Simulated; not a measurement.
# S8Cu4Cd2Ge2, PBE: a self-consistent calculation at fixed positions

Program: an electronic-structure code (development build), plane waves with its own PAW datasets. The cell is strained, with displaced atoms. It was generated, and needn't be a real material.

## Input

Lengths are in Å, energies in eV and positions fractional. Keys for the starting density, mixing and convergence are left out.

```yaml
crystal:
  lattice:
    - [7.768033, 0.01393, -0.052939]
    - [0.011871, 6.525132, -0.0752]
    - [-0.043352, -0.072263, 6.274075]
  atoms:
    - { symbol: S, position: [0.215543, 0.345369, 0.356835] }
    - { symbol: S, position: [0.278386, 0.660941, 0.86943] }
    - { symbol: S, position: [0.770562, 0.349891, 0.363441] }
    - { symbol: S, position: [0.729977, 0.654096, 0.865243] }
    - { symbol: S, position: [0.008355, 0.199492, 0.847277] }
    - { symbol: S, position: [0.497179, 0.801162, 0.320111] }
    - { symbol: Cu, position: [0.249488, 0.334853, 0.001822] }
    - { symbol: Cu, position: [0.242606, 0.677966, 0.492487] }
    - { symbol: Cu, position: [0.747944, 0.327976, 0.987271] }
    - { symbol: Cu, position: [0.749401, 0.684877, 0.49153] }
    - { symbol: S, position: [0.014778, 0.846226, 0.38362] }
    - { symbol: S, position: [0.50618, 0.137111, 0.878384] }
    - { symbol: Cd, position: [0.004637, 0.861029, 0.99529] }
    - { symbol: Cd, position: [0.49464, 0.15048, 0.492824] }
    - { symbol: Ge, position: [0.010016, 0.181456, 0.487092] }
    - { symbol: Ge, position: [0.508476, 0.822572, 0.977626] }
kpoints:
  mp_grid: { grid: [3, 3, 3], shift: [0.5, 0.0, 0.5] }
magnetization:
  spin_polarized: false
scf:
  occupations: { method: fermi_dirac }
  lower_state_search: "off"
hamiltonian:
  pseudopotentials: { kind: paw }
  xc: pbe
basis:
  ecutwfc: 420
```

## Result

- Free energy: -58821.7878 eV per cell, -3676.3617 eV per atom (its zero depends on the PAW datasets)
- Energy extrapolated to zero smearing: -58821.7874 eV per cell
- Valence electrons: 192
- k-points at the start of the run: 14
- Spin: not polarised

Electrons near each atom are the smooth valence density's integral over a sphere (radii in Å: S 1.32, Cu 1.40, Cd 1.40, Ge 1.40). The spheres may overlap, only waves up to 11 Å⁻¹ are summed, and the values aren't ionic charges.

| Atom | Electrons |
|---|---|
| S 1 | 5.57 |
| S 2 | 5.49 |
| S 3 | 5.39 |
| S 4 | 5.50 |
| S 5 | 5.50 |
| S 6 | 5.52 |
| Cu 7 | 18.71 |
| Cu 8 | 18.73 |
| Cu 9 | 18.66 |
| Cu 10 | 18.59 |
| S 11 | 5.52 |
| S 12 | 5.53 |
| Cd 13 | 18.79 |
| Cd 14 | 18.74 |
| Ge 15 | 13.41 |
| Ge 16 | 13.67 |

Long-wave Fourier components of the smooth valence density, as the integral over the cell of the density times exp(-iG·r), in electrons:

| h k l | d, Å | Re | Im |
|---|---|---|---|
| 1 0 0 | 7.767 | 0.78 | -1.78 |
| 0 1 0 | 6.524 | -1.32 | 0.88 |
| 0 0 1 | 6.272 | 0.87 | -0.72 |
| 1 1 0 | 5.004 | -0.98 | 2.43 |
| 1 -1 0 | 4.987 | 0.79 | -2.31 |
| 1 0 -1 | 4.913 | 7.59 | 3.37 |
| 1 0 1 | 4.848 | 3.52 | -0.51 |
| 0 1 -1 | 4.574 | -1.06 | -13.5 |
| 0 1 1 | 4.470 | -0.64 | -11.9 |
| 1 1 -1 | 3.963 | 9.16 | -1.75 |
| 1 -1 1 | 3.921 | 7.78 | 1.08 |
| 1 -1 -1 | 3.887 | 7.56 | 3.99 |
| 2 0 0 | 3.884 | -11.2 | -5.97 |
| 1 1 1 | 3.862 | 11.1 | -0.04 |

This state isn't known to be the ground state.
